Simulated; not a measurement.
# As2Mn2Rb2, HSE06: a self-consistent calculation at fixed positions

Program: an electronic-structure code (development build), plane waves with its own PAW datasets. The cell is strained, with displaced atoms. It was generated, and needn't be a real material.

## Input

Lengths are in Å, energies in eV and positions fractional. Keys for the starting density, mixing and convergence are left out.

```yaml
crystal:
  lattice:
    - [4.240561, 0.007967, 0.020014]
    - [0.007967, 4.302515, 0.015862]
    - [0.03668, 0.029071, 8.038983]
  atoms:
    - { symbol: As, position: [0.987678, 0.468726, 0.242128], spin: 0.0 }
    - { symbol: As, position: [0.463346, 0.930441, 0.817043], spin: 0.0 }
    - { symbol: Mn, position: [0.912004, 0.964397, 0.021149], spin: 4.5 }
    - { symbol: Mn, position: [0.539762, 0.507291, 0.026954], spin: -4.5 }
    - { symbol: Rb, position: [0.974427, 0.551628, 0.683258], spin: 0.0 }
    - { symbol: Rb, position: [0.605153, 0.01765, 0.33285], spin: 0.0 }
kpoints:
  mp_grid: { grid: [4, 4, 3], shift: [0, 0, 0] }
magnetization:
  spin_polarized: true
scf:
  occupations: { method: gaussian, width: 0.1573 }
hamiltonian:
  pseudopotentials: { kind: paw }
  xc: hse06
basis:
  ecutwfc: 420
```

## Result

- Free energy: -24050.7320 eV per cell, -4008.4553 eV per atom (its zero depends on the PAW datasets)
- Energy extrapolated to zero smearing: -24050.7320 eV per cell
- Valence electrons: 78
- k-points at the start of the run: 26
- Spin: collinear
- Total spin moment of the cell: about 0.0 μB

Electrons near each atom are the smooth valence density's integral over a sphere (radii in Å: As 1.40, Mn 1.40, Rb 1.40). The spheres may overlap, only waves up to 11 Å⁻¹ are summed, and the values aren't ionic charges. The spin moments are the program's own, from other spheres that don't overlap.

| Atom | Electrons | Spin moment, μB |
|---|---|---|
| As 1 | 14.24 | -0.01 |
| As 2 | 14.25 | 0.00 |
| Mn 3 | 14.09 | 4.22 |
| Mn 4 | 14.10 | -4.18 |
| Rb 5 | 7.57 | 0.00 |
| Rb 6 | 7.66 | 0.00 |

Long-wave Fourier components of the smooth valence density, as its integral over the cell times exp(-iG·r), in electrons:

| h k l | d, Å | Re | Im |
|---|---|---|---|
| 0 0 1 | 8.039 | 27.3 | -5.12 |
| 0 1 0 | 4.302 | -0.95 | 7.34 |
| 1 0 0 | 4.240 | -0.01 | 12.1 |
| 0 0 2 | 4.019 | -3.86 | 1.35 |
| 0 1 1 | 3.805 | -5.41 | 16.9 |
| 0 1 -1 | 3.782 | 11.3 | -7.62 |
| 1 0 1 | 3.765 | 1.27 | -6.94 |
| 1 0 -1 | 3.736 | -12.0 | 18.7 |
| 1 1 0 | 3.026 | -7.76 | -1.31 |
| 1 -1 0 | 3.015 | -7.43 | 4.78 |
| 0 1 2 | 2.948 | 2.98 | 16.0 |
| 1 0 2 | 2.931 | -3.07 | -6.35 |
| 0 1 -2 | 2.926 | 5.50 | -13.6 |
| 1 0 -2 | 2.904 | -7.75 | 19.5 |

This state isn't known to be the ground state.
